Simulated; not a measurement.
# PdEu3N, PBE: a self-consistent calculation at fixed positions

Program: an electronic-structure code (development build), plane waves with its own PAW datasets. The cell is a known structure type with other elements put in, at an estimated volume. It was generated, and needn't be a real material.

## Input

Lengths are in Å, energies in eV and positions fractional. Keys for the starting density, mixing and convergence are left out.

```yaml
crystal:
  lattice:
    - [5.060259, 0.0, 0.0]
    - [0.0, 5.060259, 0.0]
    - [0.0, 0.0, 5.060259]
  atoms:
    - { symbol: Pd, position: [0.0, 0.0, 0.0] }
    - { symbol: Eu, position: [0.0, 0.5, 0.5] }
    - { symbol: Eu, position: [0.5, 0.0, 0.5] }
    - { symbol: Eu, position: [0.5, 0.5, 0.0] }
    - { symbol: "N", position: [0.5, 0.5, 0.5] }
kpoints:
  mp_grid: { grid: [4, 4, 4], shift: [0.5, 0.5, 0.5] }
magnetization:
  spin_polarized: false
scf:
  occupations: { method: fermi_dirac, width: 0.0763 }
  lower_state_search: "off"
hamiltonian:
  pseudopotentials: { kind: paw }
  xc: pbe
basis:
  ecutwfc: 420
```

## Result

- Free energy: -33639.3837 eV per cell, -6727.8767 eV per atom (its zero depends on the PAW datasets)
- Energy extrapolated to zero smearing: -33638.5039 eV per cell
- Valence electrons: 74
- k-points at the start of the run: 4
- Spin: not polarised

Electrons near each atom are the smooth valence density's integral over a sphere (radii in Å: Pd 1.40, Eu 1.40, N 1.02). The spheres may overlap, only waves up to 11 Å⁻¹ are summed, and the values aren't ionic charges.

| Atom | Electrons |
|---|---|
| Pd 1 | 17.01 |
| Eu 2 | 14.74 |
| Eu 3 | 14.74 |
| Eu 4 | 14.74 |
| N 5 | 4.74 |

Long-wave Fourier components of the smooth valence density, as its integral over the cell times exp(-iG·r), in electrons:

| h k l | d, Å | Re | Im |
|---|---|---|---|
| 0 0 1 | 5.060 | -2.48 | 0.00 |
| 0 1 0 | 5.060 | -2.48 | 0.00 |
| 1 0 0 | 5.060 | -2.48 | 0.00 |
| 0 1 1 | 3.578 | 6.11 | 0.00 |
| 0 1 -1 | 3.578 | 6.11 | 0.00 |
| 1 0 1 | 3.578 | 6.11 | 0.00 |
| 1 0 -1 | 3.578 | 6.11 | 0.00 |
| 1 1 0 | 3.578 | 6.11 | 0.00 |
| 1 -1 0 | 3.578 | 6.11 | 0.00 |
| 1 1 1 | 2.921 | 36.1 | 0.00 |
| 1 1 -1 | 2.921 | 36.1 | 0.00 |
| 1 -1 1 | 2.921 | 36.1 | 0.00 |
| 1 -1 -1 | 2.921 | 36.1 | 0.00 |
| 0 0 2 | 2.530 | 37.3 | 0.00 |

This state isn't known to be the ground state.
